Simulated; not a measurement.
# Sc4Sr8, a composed functional: a self-consistent calculation at fixed positions

Program: an electronic-structure code (development build), plane waves with its own PAW datasets. The cell is a known structure type with other elements put in, at an estimated volume. It was generated, and needn't be a real material.

## Input

Lengths are in Å, energies in eV and positions fractional. Keys for the starting density, mixing and convergence are left out.

```yaml
crystal:
  lattice:
    - [0.0, 4.416639, 0.0]
    - [4.416639, 0.0, 0.0]
    - [2.20832, 2.20832, -16.19278]
  atoms:
    - { symbol: Sc, position: [0.4516, 0.2016, 0.5968] }
    - { symbol: Sc, position: [0.2016, 0.4516, 0.0968] }
    - { symbol: Sc, position: [0.5484, 0.7984, 0.4032] }
    - { symbol: Sc, position: [0.7984, 0.5484, 0.9032] }
    - { symbol: Sr, position: [0.2832, 0.0332, 0.9336] }
    - { symbol: Sr, position: [0.0332, 0.2832, 0.4336] }
    - { symbol: Sr, position: [0.7168, 0.9668, 0.0664] }
    - { symbol: Sr, position: [0.9668, 0.7168, 0.5664] }
    - { symbol: Sr, position: [0.625, 0.375, 0.25] }
    - { symbol: Sr, position: [0.375, 0.625, 0.75] }
    - { symbol: Sr, position: [0.875, 0.125, 0.75] }
    - { symbol: Sr, position: [0.125, 0.875, 0.25] }
kpoints:
  mp_grid: { grid: [4, 4, 2], shift: [0.0, 0.0, 0.0] }
magnetization:
  spin_polarized: false
scf:
  occupations: { method: gaussian, width: 0.1482 }
  lower_state_search: "off"
hamiltonian:
  pseudopotentials: { kind: paw }
  xc: { exchange: slater, correlation: lda }
basis:
  ecutwfc: 420
```

## Result

- Free energy: -35901.8297 eV per cell, -2991.8191 eV per atom (its zero depends on the PAW datasets)
- Energy extrapolated to zero smearing: -35901.7301 eV per cell
- Valence electrons: 124
- k-points at the start of the run: 14
- Spin: not polarised

Electrons near each atom are the smooth valence density's integral over a sphere (radii in Å: Sc 1.40, Sr 1.40). The spheres may overlap, only waves up to 11 Å⁻¹ are summed, and the values aren't ionic charges.

| Atom | Electrons |
|---|---|
| Sc 1 | 9.60 |
| Sc 2 | 9.60 |
| Sc 3 | 9.60 |
| Sc 4 | 9.60 |
| Sr 5 | 8.31 |
| Sr 6 | 8.31 |
| Sr 7 | 8.31 |
| Sr 8 | 8.31 |
| Sr 9 | 8.32 |
| Sr 10 | 8.32 |
| Sr 11 | 8.32 |
| Sr 12 | 8.32 |

Long-wave Fourier components of the smooth valence density, as its integral over the cell times exp(-iG·r), in electrons:

| h k l | d, Å | Re | Im |
|---|---|---|---|
| 0 0 2 | 8.096 | 2.41 | 0.00 |
| 0 1 0 | 4.376 | -0.49 | 0.00 |
| 0 1 1 | 4.376 | -0.49 | 0.00 |
| 1 0 0 | 4.376 | -0.49 | 0.00 |
| 1 0 1 | 4.376 | 0.49 | 0.00 |
| 0 1 2 | 4.088 | -4.58 | 0.00 |
| 1 0 2 | 4.088 | -4.58 | 0.00 |
| 0 1 -1 | 4.088 | -4.58 | 0.00 |
| 1 0 -1 | 4.088 | 4.58 | 0.00 |
| 0 0 4 | 4.048 | -1.34 | 0.00 |
| 0 1 3 | 3.649 | 9.75 | 0.00 |
| 1 0 3 | 3.649 | -9.75 | 0.00 |
| 0 1 -2 | 3.649 | 9.75 | 0.00 |
| 1 0 -2 | 3.649 | 9.75 | 0.00 |

This state isn't known to be the ground state.
